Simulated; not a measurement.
# Co2Si6V2, PBE: a self-consistent calculation at fixed positions

Program: an electronic-structure code (development build), plane waves with its own PAW datasets. The cell is a known structure type with other elements put in, then strained and with its atoms displaced. It was generated, and needn't be a real material.

## Input

Lengths are in Å, energies in eV and positions fractional. Keys for the starting density, mixing and convergence are left out.

```yaml
crystal:
  lattice:
    - [3.621547, -0.018307, -0.025986]
    - [1.863616, -10.930349, 0.129484]
    - [0.025473, 0.048385, -3.500563]
  atoms:
    - { symbol: Co, position: [0.264106, 0.593835, 0.723088] }
    - { symbol: Co, position: [0.725163, 0.405246, 0.265924] }
    - { symbol: Si, position: [0.66515, 0.690446, 0.748004] }
    - { symbol: Si, position: [0.34246, 0.302625, 0.245795] }
    - { symbol: V, position: [0.944436, 0.145153, 0.771162] }
    - { symbol: V, position: [0.11703, 0.847305, 0.294133] }
    - { symbol: Si, position: [0.296824, 0.326373, 0.766778] }
    - { symbol: Si, position: [0.675966, 0.651215, 0.256343] }
    - { symbol: Si, position: [0.541178, 0.955206, 0.763302] }
    - { symbol: Si, position: [0.44839, 0.058063, 0.274385] }
kpoints:
  mp_grid: { grid: [5, 2, 5], shift: [0.5, 0.0, 0.0] }
magnetization:
  spin_polarized: false
scf:
  occupations: { method: fermi_dirac }
  lower_state_search: "off"
hamiltonian:
  pseudopotentials: { kind: paw }
  xc: pbe
basis:
  ecutwfc: 420
```

## Result

- Free energy: -19875.1864 eV per cell, -1987.5186 eV per atom (its zero depends on the PAW datasets)
- Energy extrapolated to zero smearing: -19875.0024 eV per cell
- Valence electrons: 84
- k-points at the start of the run: 26
- Spin: not polarised

Electrons near each atom are the smooth valence density's integral over a sphere (radii in Å: Co 1.39, Si 1.40, V 1.40). The spheres may overlap, only waves up to 11 Å⁻¹ are summed, and the values aren't ionic charges.

| Atom | Electrons |
|---|---|
| Co 1 | 17.09 |
| Co 2 | 16.98 |
| Si 3 | 5.25 |
| Si 4 | 5.35 |
| V 5 | 12.09 |
| V 6 | 11.92 |
| Si 7 | 4.70 |
| Si 8 | 4.67 |
| Si 9 | 3.98 |
| Si 10 | 4.03 |

Long-wave Fourier components of the smooth valence density, as its integral over the cell times exp(-iG·r), in electrons:

| h k l | d, Å | Re | Im |
|---|---|---|---|
| 0 1 0 | 10.918 | -12.1 | -0.34 |
| 0 2 0 | 5.459 | 2.67 | -1.17 |
| 0 3 0 | 3.639 | -3.53 | -0.53 |
| 1 1 0 | 3.578 | 27.6 | -2.60 |
| 1 0 0 | 3.567 | 6.04 | -3.42 |
| 0 0 1 | 3.499 | -4.94 | 0.17 |
| 0 1 -1 | 3.359 | 4.04 | -4.40 |
| 0 1 1 | 3.307 | 0.22 | -2.87 |
| 1 2 0 | 3.255 | -18.4 | -0.81 |
| 1 -1 0 | 3.229 | -6.93 | -0.96 |
| 0 2 -1 | 2.983 | -37.8 | -2.72 |
| 0 2 1 | 2.911 | 35.6 | -1.38 |
| 1 3 0 | 2.802 | 10.6 | 2.11 |
| 1 -2 0 | 2.774 | 7.28 | 3.42 |

This state isn't known to be the ground state.
